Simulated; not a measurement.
# As4Ti4Br, a composed functional: a self-consistent calculation at fixed positions

Program: an electronic-structure code (development build), plane waves with its own PAW datasets. The cell is a crystal's, with a point defect. It was generated, and needn't be a real material.

## Input

Lengths are in Å, energies in eV and positions fractional. Keys for the starting density, mixing and convergence are left out.

```yaml
crystal:
  lattice:
    - [2.037804, 3.485116, -0.02864]
    - [-1.816928, 3.357593, -0.068995]
    - [0.13599, -0.189958, 13.221559]
  atoms:
    - { symbol: As, position: [0.005943, 0.041253, 0.007936] }
    - { symbol: As, position: [0.993075, 0.034175, 0.520843] }
    - { symbol: As, position: [0.369934, 0.336034, 0.752464] }
    - { symbol: As, position: [0.671933, 0.58724, 0.258431] }
    - { symbol: Ti, position: [0.372577, 0.271866, 0.113159] }
    - { symbol: Ti, position: [0.727807, 0.655144, 0.628996] }
    - { symbol: Ti, position: [0.308353, 0.324667, 0.38182] }
    - { symbol: Ti, position: [0.704399, 0.604681, 0.883292] }
    - { symbol: Br, position: [0.013879, 0.972591, 0.277874] }
kpoints:
  mp_grid: { grid: [5, 6, 2], shift: [0.0, 0.5, 0.0] }
magnetization:
  spin_polarized: false
scf:
  occupations: { method: fermi_dirac, width: 0.1016 }
  lower_state_search: "off"
hamiltonian:
  pseudopotentials: { kind: paw }
  xc:
    exchange: { pbe: { weight: 1.0, kappa: 0.872, mu: 0.1097 } }
    correlation: pbesol
total_charge: -1
basis:
  ecutwfc: 420
```

## Result

- Free energy: -31816.6772 eV per cell, -3535.1864 eV per atom (its zero depends on the PAW datasets)
- Energy extrapolated to zero smearing: -31816.4967 eV per cell
- Valence electrons: 116
- k-points at the start of the run: 30
- Spin: not polarised

Electrons near each atom are the smooth valence density's integral over a sphere (radii in Å: As 1.40, Ti 1.40, Br 1.40). The spheres may overlap, only waves up to 11 Å⁻¹ are summed, and the values aren't ionic charges.

| Atom | Electrons |
|---|---|
| As 1 | 14.30 |
| As 2 | 14.25 |
| As 3 | 14.12 |
| As 4 | 15.03 |
| Ti 5 | 10.84 |
| Ti 6 | 10.82 |
| Ti 7 | 10.97 |
| Ti 8 | 10.70 |
| Br 9 | 7.06 |

Long-wave Fourier components of the smooth valence density, as its integral over the cell times exp(-iG·r), in electrons:

| h k l | d, Å | Re | Im |
|---|---|---|---|
| 0 0 1 | 13.215 | -0.73 | -4.56 |
| 0 0 2 | 6.607 | -2.74 | -1.02 |
| 0 0 3 | 4.405 | 6.77 | 4.85 |
| 1 0 0 | 3.451 | 0.86 | 3.77 |
| 1 1 0 | 3.415 | 1.88 | -5.71 |
| 1 0 1 | 3.343 | -5.79 | -1.48 |
| 1 0 -1 | 3.335 | -0.91 | 1.33 |
| 1 1 -1 | 3.330 | 5.31 | 1.94 |
| 0 0 4 | 3.304 | 12.9 | -11.2 |
| 1 1 1 | 3.283 | -2.67 | -5.96 |
| 0 1 0 | 3.262 | -5.80 | -11.6 |
| 0 1 -1 | 3.192 | 2.16 | 0.07 |
| 0 1 1 | 3.143 | -2.00 | -5.22 |
| 1 1 -2 | 3.071 | 16.9 | -3.40 |

This state isn't known to be the ground state.
